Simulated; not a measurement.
# Sn4Pt2Fe4, PBE: a self-consistent calculation at fixed positions

Program: an electronic-structure code (development build), plane waves with its own PAW datasets. The cell is a known structure type with other elements put in, then strained and with its atoms displaced. It was generated, and needn't be a real material.

## Input

Lengths are in Å, energies in eV and positions fractional. Keys for the starting density, mixing and convergence are left out.

```yaml
crystal:
  lattice:
    - [5.104122, -0.109385, -0.043593]
    - [-0.087235, 4.060897, -0.128267]
    - [-0.059347, -0.218959, 7.333847]
  atoms:
    - { symbol: Sn, position: [0.238159, 0.472896, 0.802757] }
    - { symbol: Sn, position: [0.742751, 0.464287, 0.200839] }
    - { symbol: Pt, position: [0.987358, 0.995253, 0.004211] }
    - { symbol: Pt, position: [0.492328, 0.998033, 0.008152] }
    - { symbol: Fe, position: [0.253182, 0.485934, 0.14492] }
    - { symbol: Fe, position: [0.757364, 0.506206, 0.841518] }
    - { symbol: Fe, position: [0.003889, 0.482646, 0.490422] }
    - { symbol: Fe, position: [0.49331, 0.528365, 0.514214] }
    - { symbol: Sn, position: [0.261227, 0.98021, 0.385882] }
    - { symbol: Sn, position: [0.731367, 0.991275, 0.644667] }
kpoints:
  mp_grid: { grid: [4, 5, 3], shift: [0.5, 0.0, 0.0] }
magnetization:
  spin_polarized: false
scf:
  occupations: { method: gaussian, width: 0.0771 }
  lower_state_search: "off"
hamiltonian:
  pseudopotentials: { kind: paw }
  xc: pbe
basis:
  ecutwfc: 420
```

## Result

- Free energy: -67062.9126 eV per cell, -6706.2913 eV per atom (its zero depends on the PAW datasets)
- Energy extrapolated to zero smearing: -67062.8895 eV per cell
- Valence electrons: 156
- k-points at the start of the run: 30
- Spin: not polarised

Electrons near each atom are the smooth valence density's integral over a sphere (radii in Å: Sn 1.40, Pt 1.40, Fe 1.40). The spheres may overlap, only waves up to 11 Å⁻¹ are summed, and the values aren't ionic charges.

| Atom | Electrons |
|---|---|
| Sn 1 | 12.62 |
| Sn 2 | 12.63 |
| Pt 3 | 17.37 |
| Pt 4 | 17.38 |
| Fe 5 | 16.13 |
| Fe 6 | 16.19 |
| Fe 7 | 16.05 |
| Fe 8 | 16.23 |
| Sn 9 | 12.56 |
| Sn 10 | 12.62 |

Long-wave Fourier components of the smooth valence density, as its integral over the cell times exp(-iG·r), in electrons:

| h k l | d, Å | Re | Im |
|---|---|---|---|
| 0 0 1 | 7.322 | 10.9 | 1.46 |
| 1 0 0 | 5.100 | -1.44 | -0.49 |
| 1 0 -1 | 4.222 | 18.6 | 1.86 |
| 1 0 1 | 4.149 | -15.5 | 1.37 |
| 0 1 0 | 4.052 | -25.3 | -1.30 |
| 0 0 2 | 3.661 | 25.9 | -2.87 |
| 0 1 -1 | 3.643 | 18.7 | -2.38 |
| 0 1 1 | 3.456 | 14.9 | -3.81 |
| 1 -1 0 | 3.242 | -1.92 | 4.62 |
| 1 1 0 | 3.107 | -2.67 | -2.10 |
| 1 -1 1 | 3.007 | -6.24 | 1.71 |
| 1 0 -2 | 3.001 | -4.01 | -11.3 |
| 1 0 2 | 2.948 | 3.67 | 0.05 |
| 1 -1 -1 | 2.924 | 10.3 | -5.49 |

This state isn't known to be the ground state.
